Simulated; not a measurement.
# BaSnAg2Se4, PBE: a self-consistent calculation at fixed positions

Program: an electronic-structure code (development build), plane waves with its own PAW datasets. The cell is a known structure type with other elements put in, at an estimated volume. It was generated, and needn't be a real material.

## Input

Lengths are in Å, energies in eV and positions fractional. Keys for the starting density, mixing and convergence are left out.

```yaml
crystal:
  lattice:
    - [-3.703905, 4.218409, 3.562027]
    - [3.703905, -4.218409, 3.562027]
    - [3.703905, 4.218409, -3.562027]
  atoms:
    - { symbol: Ba, position: [0.0, 0.0, 0.0] }
    - { symbol: Sn, position: [0.5, 0.0, 0.5] }
    - { symbol: Ag, position: [0.2041, 0.5, 0.7041] }
    - { symbol: Ag, position: [0.7959, 0.5, 0.2959] }
    - { symbol: Se, position: [0.5335, 0.3959, 0.5262] }
    - { symbol: Se, position: [0.8697, 0.0073, 0.4738] }
    - { symbol: Se, position: [0.4665, 0.9927, 0.8624] }
    - { symbol: Se, position: [0.1303, 0.6041, 0.1376] }
kpoints:
  mp_grid: { grid: [4, 4, 3], shift: [0.0, 0.0, 0.0] }
magnetization:
  spin_polarized: false
scf:
  occupations: { method: fermi_dirac }
  lower_state_search: "off"
hamiltonian:
  pseudopotentials: { kind: paw }
  xc: pbe
basis:
  ecutwfc: 420
```

## Result

- Free energy: -49036.8883 eV per cell, -6129.6110 eV per atom (its zero depends on the PAW datasets)
- Energy extrapolated to zero smearing: -49036.8854 eV per cell
- Valence electrons: 126
- k-points at the start of the run: 26
- Spin: not polarised

Electrons near each atom are the smooth valence density's integral over a sphere (radii in Å: Ba 1.40, Sn 1.40, Ag 1.40, Se 1.40). The spheres may overlap, only waves up to 11 Å⁻¹ are summed, and the values aren't ionic charges.

| Atom | Electrons |
|---|---|
| Ba 1 | 7.30 |
| Sn 2 | 12.45 |
| Ag 3 | 18.00 |
| Ag 4 | 18.00 |
| Se 5 | 15.09 |
| Se 6 | 15.09 |
| Se 7 | 15.09 |
| Se 8 | 15.09 |

Long-wave Fourier components of the smooth valence density, as its integral over the cell times exp(-iG·r), in electrons:

| h k l | d, Å | Re | Im |
|---|---|---|---|
| 0 0 1 | 5.567 | -23.7 | 0.00 |
| 1 -1 0 | 5.567 | -23.7 | 0.00 |
| 0 1 -1 | 5.443 | -3.47 | 0.00 |
| 1 0 0 | 5.443 | -3.47 | 0.00 |
| 0 1 0 | 5.135 | -9.30 | 0.00 |
| 1 0 -1 | 5.135 | -9.30 | 0.00 |
| 1 -1 1 | 4.218 | -36.6 | 0.00 |
| 1 -1 -1 | 3.704 | 5.29 | 0.00 |
| 1 1 -1 | 3.562 | 2.25 | 0.00 |
| 0 1 -2 | 3.260 | 32.5 | -35.3 |
| 1 0 1 | 3.260 | 32.5 | -35.3 |
| 1 -2 1 | 3.260 | 32.5 | -35.3 |
| 2 -1 0 | 3.260 | 32.5 | 35.3 |
| 0 1 1 | 3.062 | 7.59 | 23.7 |

This state isn't known to be the ground state.
